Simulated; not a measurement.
# V4O6, a composed functional: a self-consistent calculation at fixed positions

Program: an electronic-structure code (development build), plane waves with its own PAW datasets. The cell is strained, with displaced atoms. It was generated, and needn't be a real material.

## Input

Lengths are in Å, energies in eV and positions fractional. Keys for the starting density, mixing and convergence are left out.

```yaml
crystal:
  lattice:
    - [5.52981166, 0.00030123, -0.08533619]
    - [3.26462465, 4.38519864, -0.06812157]
    - [3.20051244, 1.61140326, 3.99706011]
  atoms:
    - { symbol: V, position: [0.10316517, 0.08179671, 0.10211361] }
    - { symbol: V, position: [0.40923772, 0.3898227, 0.3850055] }
    - { symbol: V, position: [0.90958588, 0.91683971, 0.88698665] }
    - { symbol: V, position: [0.58294502, 0.5999784, 0.60866508] }
    - { symbol: O, position: [0.67481423, 0.80433283, 0.2694118] }
    - { symbol: O, position: [0.22710459, 0.7301634, 0.78776341] }
    - { symbol: O, position: [0.80487586, 0.23900875, 0.68991524] }
    - { symbol: O, position: [0.3046013, 0.19085934, 0.77938103] }
    - { symbol: O, position: [0.74226633, 0.28875312, 0.2064058] }
    - { symbol: O, position: [0.23495896, 0.73853329, 0.26956684] }
kpoints:
  mp_grid: { grid: [4, 5, 5], shift: [0.0, 0.5, 0.5] }
magnetization:
  spin_polarized: false
scf:
  occupations: { method: fermi_dirac, width: 0.0737 }
  lower_state_search: "off"
hamiltonian:
  pseudopotentials: { kind: paw }
  xc:
    exchange: { pbe: { weight: 1.0, kappa: 0.733, mu: 0.1625 } }
    correlation: { pbe: { weight: 1.0, beta: 0.0484 } }
basis:
  ecutwfc: 420
```

## Result

- Free energy: -14941.9240 eV per cell, -1494.1924 eV per atom (its zero depends on the PAW datasets)
- Energy extrapolated to zero smearing: -14941.8772 eV per cell
- Valence electrons: 88
- k-points at the start of the run: 51
- Spin: not polarised

Electrons near each atom are the smooth valence density's integral over a sphere (radii in Å: V 1.40, O 0.95). The spheres may overlap, only waves up to 11 Å⁻¹ are summed, and the values aren't ionic charges.

| Atom | Electrons |
|---|---|
| V 1 | 18.26 |
| V 2 | 17.56 |
| V 3 | 18.36 |
| V 4 | 17.57 |
| O 5 | 6.41 |
| O 6 | 6.90 |
| O 7 | 6.76 |
| O 8 | 6.54 |
| O 9 | 6.64 |
| O 10 | 6.78 |

Long-wave Fourier components of the smooth valence density, as its integral over the cell times exp(-iG·r), in electrons:

| h k l | d, Å | Re | Im |
|---|---|---|---|
| 1 1 1 | 4.647 | 1.18 | 0.59 |
| 1 0 0 | 4.138 | -2.04 | -1.55 |
| 0 1 0 | 4.080 | 3.29 | -0.25 |
| 0 0 1 | 4.053 | 0.76 | -0.09 |
| 1 1 0 | 3.709 | 24.5 | -0.89 |
| 1 0 1 | 3.619 | 20.0 | 0.54 |
| 0 1 1 | 3.612 | 19.7 | 1.47 |
| 2 1 1 | 2.744 | -31.1 | 1.07 |
| 1 2 1 | 2.708 | -31.5 | 0.28 |
| 1 1 2 | 2.656 | -32.8 | -5.66 |
| 1 0 -1 | 2.483 | 21.3 | -4.96 |
| 1 -1 0 | 2.467 | 19.5 | -0.18 |
| 0 1 -1 | 2.460 | 21.4 | -1.62 |
| 2 2 1 | 2.376 | 1.08 | 2.24 |

This state isn't known to be the ground state.
